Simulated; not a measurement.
# In2Ag2La, r2SCAN: a self-consistent calculation at fixed positions

Program: an electronic-structure code (development build), plane waves with its own PAW datasets. The cell is a known structure type with other elements put in, at an estimated volume. It was generated, and needn't be a real material.

## Input

Lengths are in Å, energies in eV and positions fractional. Keys for the starting density, mixing and convergence are left out.

```yaml
crystal:
  lattice:
    - [0.0, 4.699151, 0.0]
    - [4.699151, 0.0, 0.0]
    - [2.349575, 2.349575, -5.72874]
  atoms:
    - { symbol: In, position: [0.386, 0.386, 0.228] }
    - { symbol: In, position: [0.614, 0.614, 0.772] }
    - { symbol: Ag, position: [0.75, 0.25, 0.5] }
    - { symbol: Ag, position: [0.25, 0.75, 0.5] }
    - { symbol: La, position: [0.0, 0.0, 0.0] }
kpoints:
  mp_grid: { grid: [4, 4, 3], shift: [0.0, 0.0, 0.0] }
magnetization:
  spin_polarized: false
scf:
  occupations: { method: fermi_dirac }
  lower_state_search: "off"
hamiltonian:
  pseudopotentials: { kind: paw }
  xc: r2scan
basis:
  ecutwfc: 500
```

## Result

- Free energy: -32697.8635 eV per cell, -6539.5727 eV per atom (its zero depends on the PAW datasets)
- Energy extrapolated to zero smearing: -32697.7902 eV per cell
- Valence electrons: 75
- k-points at the start of the run: 17
- Spin: not polarised

Electrons near each atom are the smooth valence density's integral over a sphere (radii in Å: In 1.40, Ag 1.40, La 1.40). The spheres may overlap, only waves up to 11 Å⁻¹ are summed, and the values aren't ionic charges.

| Atom | Electrons |
|---|---|
| In 1 | 11.61 |
| In 2 | 11.61 |
| Ag 3 | 18.08 |
| Ag 4 | 18.08 |
| La 5 | 8.07 |

Long-wave Fourier components of the smooth valence density, as its integral over the cell times exp(-iG·r), in electrons:

| h k l | d, Å | Re | Im |
|---|---|---|---|
| 0 0 1 | 5.729 | -22.7 | 0.00 |
| 0 1 0 | 4.348 | -8.43 | 0.00 |
| 0 1 1 | 4.348 | -8.44 | 0.00 |
| 1 0 0 | 4.348 | -8.43 | 0.00 |
| 1 0 1 | 4.348 | -8.44 | 0.00 |
| 1 -1 0 | 3.323 | -6.12 | 0.00 |
| 1 1 1 | 3.323 | -6.08 | 0.00 |
| 0 1 2 | 2.964 | 12.0 | 0.00 |
| 0 1 -1 | 2.964 | 12.0 | 0.00 |
| 1 0 2 | 2.964 | 12.0 | 0.00 |
| 1 0 -1 | 2.964 | 12.0 | 0.00 |
| 1 1 0 | 2.874 | 30.1 | 0.00 |
| 1 1 2 | 2.874 | 30.1 | 0.00 |
| 1 -1 1 | 2.874 | 30.1 | 0.00 |

This state isn't known to be the ground state.
